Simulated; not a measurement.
# I, PBE: a self-consistent calculation at fixed positions

Program: an electronic-structure code (development build), plane waves with its own PAW datasets. The system is an isolated atom, molecule or cluster in a periodic box.

## Input

Lengths are in Å, energies in eV and positions fractional. Keys for the starting density, mixing and convergence are left out.

```yaml
crystal:
  lattice:
    - [6.856195, 0.0, 0.0]
    - [0.0, 6.036832, 0.0]
    - [0.0, 0.0, 7.204914]
  atoms:
    - { symbol: I, position: [0.865707, 0.628724, 0.006188] }
kpoints:
  mp_grid: { grid: [1, 1, 1], shift: [0.0, 0.0, 0.0] }
magnetization:
  spin_polarized: false
scf:
  occupations: { method: fermi_dirac }
  lower_state_search: "off"
hamiltonian:
  pseudopotentials: { kind: paw }
  xc: pbe
basis:
  ecutwfc: 420
```

## Result

- Free energy: -7511.5609 eV per cell, -7511.5609 eV per atom (its zero depends on the PAW datasets)
- Energy extrapolated to zero smearing: -7511.4260 eV per cell
- Valence electrons: 17
- k-points at the start of the run: 1
- Spin: not polarised

Electrons near each atom are the smooth valence density's integral over a sphere (radii in Å: I 1.40). The spheres may overlap, only waves up to 11 Å⁻¹ are summed, and the values aren't ionic charges.

| Atom | Electrons |
|---|---|
| I 1 | 14.90 |

Long-wave Fourier components of the smooth valence density, as its integral over the cell times exp(-iG·r), in electrons:

| h k l | d, Å | Re | Im |
|---|---|---|---|
| 0 0 1 | 7.205 | 15.2 | -0.59 |
| 1 0 0 | 6.856 | 10.0 | 11.3 |
| 0 1 0 | 6.037 | -10.1 | 10.6 |
| 1 0 1 | 4.967 | 9.48 | 9.85 |
| 1 0 -1 | 4.967 | 8.68 | 10.6 |
| 0 1 1 | 4.627 | -8.79 | 9.97 |
| 0 1 -1 | 4.627 | -9.54 | 9.25 |
| 1 1 0 | 4.531 | -13.2 | -0.46 |
| 1 -1 0 | 4.531 | 1.08 | -13.1 |
| 1 1 1 | 3.836 | -12.0 | 0.05 |
| 1 1 -1 | 3.836 | -12.0 | -0.89 |
| 1 -1 1 | 3.836 | 0.52 | -12.0 |
| 1 -1 -1 | 3.836 | 1.45 | -12.0 |
| 0 0 2 | 3.603 | 11.5 | -0.90 |

This state isn't known to be the ground state.
